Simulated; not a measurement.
# NiTiSb, HSE06: a self-consistent calculation at fixed positions

Program: an electronic-structure code (development build), plane waves with its own PAW datasets. The cell is strained, with displaced atoms. It was generated, and needn't be a real material.

## Input

Lengths are in Å, energies in eV and positions fractional. Keys for the starting density, mixing and convergence are left out.

```yaml
crystal:
  lattice:
    - [0.003, 2.96294, 2.960205]
    - [2.968658, -0.002463, 2.965668]
    - [2.967785, 2.96753, -0.00159]
  atoms:
    - { symbol: Ni, position: [0.006273, 0.993034, 0.983771], spin: 2.0 }
    - { symbol: Ti, position: [0.261309, 0.2633, 0.207488], spin: -1.0 }
    - { symbol: Sb, position: [0.760429, 0.740207, 0.758871] }
kpoints:
  mp_grid: { grid: [2, 2, 2], shift: [0, 0, 0] }
magnetization:
  spin_polarized: true
scf:
  occupations: { method: methfessel_paxton, width: 0.0524 }
hamiltonian:
  pseudopotentials: { kind: paw }
  xc: hse06
basis:
  ecutwfc: 420
```

## Result

The hybrid ran on the mesh above. Its free energy and density were then corrected to a 5×5×5 mesh, by adding the change that a PBE run showed between the two meshes.

- Free energy: -14827.1690 eV per cell, -4942.3897 eV per atom (its zero depends on the PAW datasets)
- Valence electrons: 45
- k-points at the start of the run: 8
- Spin: collinear
- Total spin moment of the cell: about -0.1 μB

Electrons near each atom are the smooth valence density's integral over a sphere (radii in Å: Ni 1.38, Ti 1.40, Sb 1.40). The spheres may overlap, only waves up to 11 Å⁻¹ are summed, and the values aren't ionic charges. The spin moments are the program's own, from other spheres that don't overlap.

| Atom | Electrons | Spin moment, μB |
|---|---|---|
| Ni 1 | 18.21 | -0.01 |
| Ti 2 | 10.88 | -0.22 |
| Sb 3 | 13.43 | 0.01 |

Long-wave Fourier components of the smooth valence density, as its integral over the cell times exp(-iG·r), in electrons:

| h k l | d, Å | Re | Im |
|---|---|---|---|
| 0 1 0 | 3.428 | 13.2 | 2.52 |
| 0 0 1 | 3.426 | 17.1 | 3.62 |
| 1 1 1 | 3.424 | 12.9 | -0.35 |
| 1 0 0 | 3.419 | 14.6 | 1.30 |
| 0 1 1 | 2.967 | -2.34 | 0.61 |
| 1 0 1 | 2.966 | -2.08 | 0.51 |
| 1 1 0 | 2.964 | -2.18 | 1.21 |
| 0 1 -1 | 2.099 | 21.8 | -1.64 |
| 1 1 2 | 2.099 | 21.6 | 3.44 |
| 1 2 1 | 2.098 | 22.1 | 1.80 |
| 1 -1 0 | 2.097 | 22.0 | -1.62 |
| 1 0 -1 | 2.095 | 21.8 | -3.29 |
| 2 1 1 | 2.094 | 22.0 | 0.17 |
| 1 0 2 | 1.790 | 6.55 | 0.21 |

This state isn't known to be the ground state.
